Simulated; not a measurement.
# Yb4Cd2Sb4, PBE: a self-consistent calculation at fixed positions

Program: an electronic-structure code (development build), plane waves with its own PAW datasets. The cell matches entry 4109270 of the Crystallography Open Database, at 1.009 times its volume per atom.

## Input

Lengths are in Å, energies in eV and positions fractional. Keys for the starting density, mixing and convergence are left out.

```yaml
crystal:
  lattice:
    - [4.632051, 0.0, 0.0]
    - [2.316026, -8.734743, 0.0]
    - [0.0, 0.0, -7.199217]
  atoms:
    - { symbol: Yb, position: [0.30247, 0.39506, 0.47018] }
    - { symbol: Yb, position: [0.69753, 0.60494, 0.97018] }
    - { symbol: Yb, position: [0.47879, 0.04242, 0.77876] }
    - { symbol: Yb, position: [0.52121, 0.95758, 0.27876] }
    - { symbol: Cd, position: [0.09896, 0.80208, 0.60448] }
    - { symbol: Cd, position: [0.90104, 0.19792, 0.10448] }
    - { symbol: Sb, position: [0.06721, 0.86558, 0.0] }
    - { symbol: Sb, position: [0.93279, 0.13442, 0.5] }
    - { symbol: Sb, position: [0.32152, 0.35696, 0.98907] }
    - { symbol: Sb, position: [0.67848, 0.64304, 0.48907] }
kpoints:
  mp_grid: { grid: [4, 2, 3], shift: [0.0, 0.0, 0.0] }
magnetization:
  spin_polarized: false
scf:
  occupations: { method: fermi_dirac }
  lower_state_search: "off"
hamiltonian:
  pseudopotentials: { kind: paw }
  xc: pbe
basis:
  ecutwfc: 420
```

## Result

- Free energy: -97634.2418 eV per cell, -9763.4242 eV per atom (its zero depends on the PAW datasets)
- Energy extrapolated to zero smearing: -97634.1213 eV per cell
- Valence electrons: 196
- k-points at the start of the run: 12
- Spin: not polarised

Electrons near each atom are the smooth valence density's integral over a sphere (radii in Å: Yb 1.40, Cd 1.40, Sb 1.40). The spheres may overlap, only waves up to 11 Å⁻¹ are summed, and the values aren't ionic charges.

| Atom | Electrons |
|---|---|
| Yb 1 | 21.97 |
| Yb 2 | 21.97 |
| Yb 3 | 22.06 |
| Yb 4 | 22.06 |
| Cd 5 | 18.79 |
| Cd 6 | 18.79 |
| Sb 7 | 13.24 |
| Sb 8 | 13.24 |
| Sb 9 | 13.22 |
| Sb 10 | 13.22 |

Long-wave Fourier components of the smooth valence density, as its integral over the cell times exp(-iG·r), in electrons:

| h k l | d, Å | Re | Im |
|---|---|---|---|
| 0 1 0 | 8.735 | 21.3 | 0.00 |
| 0 1 1 | 5.556 | -12.8 | -3.88 |
| 0 1 -1 | 5.556 | 12.8 | -3.88 |
| 1 0 0 | 4.477 | -14.0 | 0.00 |
| 1 1 0 | 4.477 | -14.0 | 0.00 |
| 0 2 0 | 4.367 | 9.65 | 0.00 |
| 1 0 1 | 3.802 | 10.5 | 19.9 |
| 1 0 -1 | 3.802 | -10.5 | 19.9 |
| 1 1 1 | 3.802 | -10.5 | -19.9 |
| 1 1 -1 | 3.802 | 10.5 | -19.9 |
| 0 2 1 | 3.734 | 12.3 | -11.7 |
| 0 2 -1 | 3.734 | -12.3 | -11.7 |
| 1 -1 0 | 3.625 | 14.3 | 0.00 |
| 1 2 0 | 3.625 | 14.3 | 0.00 |

This state isn't known to be the ground state.
